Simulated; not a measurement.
# Pb2I4O8, r2SCAN: a self-consistent calculation at fixed positions

Program: an electronic-structure code (development build), plane waves with its own PAW datasets. The cell is a known structure type with other elements put in, then strained and with its atoms displaced. It was generated, and needn't be a real material.

## Input

Lengths are in Å, energies in eV and positions fractional. Keys for the starting density, mixing and convergence are left out.

```yaml
crystal:
  lattice:
    - [7.190214, -0.056363, -0.040929]
    - [-3.38939, 7.165174, -0.047729]
    - [-2.12171, -1.949797, 5.92504]
  atoms:
    - { symbol: Pb, position: [0.76226, 0.892837, 0.136366] }
    - { symbol: Pb, position: [0.287698, 0.165129, 0.908127] }
    - { symbol: I, position: [0.022645, 0.519254, 0.529897] }
    - { symbol: I, position: [0.550022, 0.033657, 0.513843] }
    - { symbol: I, position: [0.994136, 0.507955, 0.991017] }
    - { symbol: I, position: [0.475588, 0.47315, 0.485622] }
    - { symbol: O, position: [0.642022, 0.285895, 0.393435] }
    - { symbol: O, position: [0.475725, 0.761069, 0.731828] }
    - { symbol: O, position: [0.31398, 0.510392, 0.111839] }
    - { symbol: O, position: [0.678019, 0.505391, 0.887251] }
    - { symbol: O, position: [0.21641, 0.863996, 0.200331] }
    - { symbol: O, position: [0.833813, 0.120895, 0.830389] }
    - { symbol: O, position: [0.132414, 0.304535, 0.519139] }
    - { symbol: O, position: [0.867956, 0.742163, 0.500642] }
kpoints:
  mp_grid: { grid: [3, 3, 3], shift: [0.5, 0.0, 0.5] }
magnetization:
  spin_polarized: false
scf:
  occupations: { method: fermi_dirac }
  lower_state_search: "off"
hamiltonian:
  pseudopotentials: { kind: paw }
  xc: r2scan
basis:
  ecutwfc: 500
```

## Result

- Free energy: -58478.6106 eV per cell, -4177.0436 eV per atom (its zero depends on the PAW datasets)
- Energy extrapolated to zero smearing: -58478.5168 eV per cell
- Valence electrons: 144
- k-points at the start of the run: 14
- Spin: not polarised

Electrons near each atom are the smooth valence density's integral over a sphere (radii in Å: Pb 1.40, I 1.40, O 0.95). The spheres may overlap, only waves up to 11 Å⁻¹ are summed, and the values aren't ionic charges.

| Atom | Electrons |
|---|---|
| Pb 1 | 11.63 |
| Pb 2 | 11.59 |
| I 3 | 14.84 |
| I 4 | 14.88 |
| I 5 | 14.86 |
| I 6 | 14.68 |
| O 7 | 5.52 |
| O 8 | 5.40 |
| O 9 | 5.47 |
| O 10 | 5.48 |
| O 11 | 5.44 |
| O 12 | 5.47 |
| O 13 | 5.49 |
| O 14 | 5.37 |

Long-wave Fourier components of the smooth valence density, as its integral over the cell times exp(-iG·r), in electrons:

| h k l | d, Å | Re | Im |
|---|---|---|---|
| 0 1 0 | 6.752 | -21.0 | -4.24 |
| 1 -1 0 | 6.285 | -11.1 | 4.20 |
| 0 0 1 | 5.894 | -14.7 | 3.48 |
| 1 0 0 | 5.847 | -3.09 | 3.79 |
| 1 0 -1 | 5.497 | 17.8 | -3.94 |
| 0 1 -1 | 5.391 | -1.53 | 7.26 |
| 1 -1 -1 | 4.690 | 9.87 | 2.84 |
| 1 -1 1 | 3.992 | 5.95 | -2.88 |
| 1 1 -1 | 3.935 | -15.6 | -3.89 |
| 1 -2 0 | 3.915 | 5.50 | 6.08 |
| 0 1 1 | 3.863 | 13.7 | 0.69 |
| 1 1 0 | 3.603 | -25.0 | 14.5 |
| 2 -1 -1 | 3.484 | -28.7 | 5.24 |
| 1 0 1 | 3.471 | 15.5 | -3.91 |

This state isn't known to be the ground state.
